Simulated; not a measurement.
# BrYO4Nb2, LDA with spin-orbit coupling: a self-consistent calculation at fixed positions

Program: an electronic-structure code (development build), plane waves with its own PAW datasets. The cell is a known structure type with other elements put in, at an estimated volume. It was generated, and needn't be a real material.

## Input

Lengths are in Å, energies in eV and positions fractional. Keys for the starting density, mixing and convergence are left out.

```yaml
crystal:
  lattice:
    - [3.578124, 0.0, 0.0]
    - [0.0, 3.578124, 0.0]
    - [0.0, 0.0, 8.458729]
  atoms:
    - { symbol: Br, position: [0.0, 0.0, 0.5] }
    - { symbol: "Y", position: [0.0, 0.0, 0.0] }
    - { symbol: O, position: [0.5, 0.0, 0.85] }
    - { symbol: O, position: [0.0, 0.5, 0.85] }
    - { symbol: O, position: [0.5, 0.0, 0.15] }
    - { symbol: O, position: [0.0, 0.5, 0.15] }
    - { symbol: Nb, position: [0.5, 0.5, 0.728], spin: 1, spin_axis: [0.0, 0.0, 1.0] }
    - { symbol: Nb, position: [0.5, 0.5, 0.272], spin: 1, spin_axis: [0.0, 0.0, 1.0] }
kpoints:
  mp_grid: { grid: [5, 5, 2], shift: [0.5, 0.5, 0.0] }
magnetization:
  noncollinear: true
  spin_orbit: true
scf:
  occupations: { method: gaussian, width: 0.0555 }
hamiltonian:
  pseudopotentials: { kind: paw_fr }
  xc: lda
basis:
  ecutwfc: 420
```

## Result

- Free energy: -17555.7333 eV per cell, -2194.4667 eV per atom (its zero depends on the PAW datasets)
- Energy extrapolated to zero smearing: -17555.7295 eV per cell
- Valence electrons: 68
- k-points at the start of the run: 12
- Spin: spinor wavefunctions
- Total spin moment of the cell: about (0.0, 0.0, 1.2) μB

Electrons near each atom are the smooth valence density's integral over a sphere (radii in Å: Br 1.40, Y 1.40, O 0.95, Nb 1.40). The spheres may overlap, only waves up to 11 Å⁻¹ are summed, and the values aren't ionic charges. The spin moments are the program's own, under a smooth weight round each atom that overlaps its neighbours', so an atom can show some of a neighbour's spin and they needn't add up to the total.

| Atom | Electrons | Spin moment (x, y, z), μB |
|---|---|---|
| Br 1 | 6.05 | 0.00, 0.00, 0.01 |
| Y 2 | 9.55 | 0.00, 0.00, 0.01 |
| O 3 | 5.80 | 0.00, 0.00, 0.06 |
| O 4 | 5.80 | 0.00, 0.00, 0.06 |
| O 5 | 5.80 | 0.00, 0.00, 0.06 |
| O 6 | 5.80 | 0.00, 0.00, 0.06 |
| Nb 7 | 11.54 | 0.00, 0.00, 0.36 |
| Nb 8 | 11.54 | 0.00, 0.00, 0.36 |

Long-wave Fourier components of the smooth valence density, as its integral over the cell times exp(-iG·r), in electrons:

| h k l | d, Å | Re | Im |
|---|---|---|---|
| 0 0 1 | 8.459 | 14.0 | 0.00 |
| 0 0 2 | 4.229 | -11.9 | 0.00 |
| 0 1 0 | 3.578 | -5.87 | 0.00 |
| 1 0 0 | 3.578 | -5.87 | 0.00 |
| 0 1 1 | 3.295 | 4.70 | 0.00 |
| 0 1 -1 | 3.295 | 4.70 | 0.00 |
| 1 0 1 | 3.295 | 4.70 | 0.00 |
| 1 0 -1 | 3.295 | 4.70 | 0.00 |
| 0 0 3 | 2.820 | -9.21 | 0.00 |
| 0 1 2 | 2.732 | 18.7 | 0.00 |
| 0 1 -2 | 2.732 | 18.7 | 0.00 |
| 1 0 2 | 2.732 | 18.7 | 0.00 |
| 1 0 -2 | 2.732 | 18.7 | 0.00 |
| 1 1 0 | 2.530 | 1.50 | 0.00 |

This state isn't known to be the ground state.
